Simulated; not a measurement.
# Mn2O6La2, PBE +U: a self-consistent calculation at fixed positions

Program: an electronic-structure code (development build), plane waves with its own PAW datasets. The cell is a known structure type with other elements put in, at an estimated volume. It was generated, and needn't be a real material.

## Input

Lengths are in Å, energies in eV and positions fractional. Keys for the starting density, mixing and convergence are left out.

```yaml
crystal:
  lattice:
    - [4.08221826, 0.0, 0.0]
    - [0.0, 4.08221826, 0.0]
    - [0.0, 0.0, 8.16443652]
  atoms:
    - { symbol: Mn, position: [0.0, 0.0, 0.0], spin: 4.0 }
    - { symbol: Mn, position: [0.0, 0.0, 0.5], spin: 4.0 }
    - { symbol: O, position: [0.5, 0.0, 0.0] }
    - { symbol: O, position: [0.5, 0.0, 0.5] }
    - { symbol: O, position: [0.0, 0.5, 0.0] }
    - { symbol: O, position: [0.0, 0.5, 0.5] }
    - { symbol: O, position: [0.0, 0.0, 0.25] }
    - { symbol: O, position: [0.0, 0.0, 0.75] }
    - { symbol: La, position: [0.5, 0.5, 0.25] }
    - { symbol: La, position: [0.5, 0.5, 0.75] }
kpoints:
  mp_grid: { grid: [5, 5, 3], shift: [0.5, 0.5, 0.0] }
magnetization:
  spin_polarized: true
scf:
  occupations: { method: fermi_dirac }
hamiltonian:
  pseudopotentials: { kind: paw }
  xc: pbe
  hubbard:
    projectors: all-electron-ortho-atomic
    sites: [{ species: Mn, l: d, u_eff: 3.21 }]
basis:
  ecutwfc: 420
```

## Result

- Free energy: -23709.5254 eV per cell, -2370.9525 eV per atom (its zero depends on the PAW datasets)
- Energy extrapolated to zero smearing: -23709.5095 eV per cell
- Valence electrons: 88
- k-points at the start of the run: 12
- Spin: collinear
- Total spin moment of the cell: about 8.0 μB

Electrons near each atom are the smooth valence density's integral over a sphere (radii in Å: Mn 1.40, O 0.95, La 1.40). The spheres may overlap, only waves up to 11 Å⁻¹ are summed, and the values aren't ionic charges. The spin moments are the program's own, from other spheres that don't overlap.

| Atom | Electrons | Spin moment, μB |
|---|---|---|
| Mn 1 | 14.74 | 3.58 |
| Mn 2 | 14.74 | 3.58 |
| O 3 | 5.63 | -0.04 |
| O 4 | 5.63 | -0.04 |
| O 5 | 5.63 | -0.04 |
| O 6 | 5.63 | -0.04 |
| O 7 | 5.63 | -0.04 |
| O 8 | 5.63 | -0.04 |
| La 9 | 7.98 | 0.02 |
| La 10 | 7.98 | 0.02 |

Long-wave Fourier components of the smooth valence density, as its integral over the cell times exp(-iG·r), in electrons:

| h k l | d, Å | Re | Im |
|---|---|---|---|
| 0 0 2 | 4.082 | 22.3 | 0.00 |
| 0 1 0 | 4.082 | 22.3 | 0.00 |
| 1 0 0 | 4.082 | 22.3 | 0.00 |
| 0 1 2 | 2.887 | 18.6 | 0.00 |
| 0 1 -2 | 2.887 | 18.6 | 0.00 |
| 1 0 2 | 2.887 | 18.6 | 0.00 |
| 1 0 -2 | 2.887 | 18.6 | 0.00 |
| 1 1 0 | 2.887 | 18.6 | 0.00 |
| 1 -1 0 | 2.887 | 18.6 | 0.00 |
| 1 1 2 | 2.357 | -9.58 | 0.00 |
| 1 1 -2 | 2.357 | -9.58 | 0.00 |
| 1 -1 2 | 2.357 | -9.58 | 0.00 |
| 1 -1 -2 | 2.357 | -9.58 | 0.00 |
| 0 0 4 | 2.041 | 36.9 | 0.00 |

This state isn't known to be the ground state.
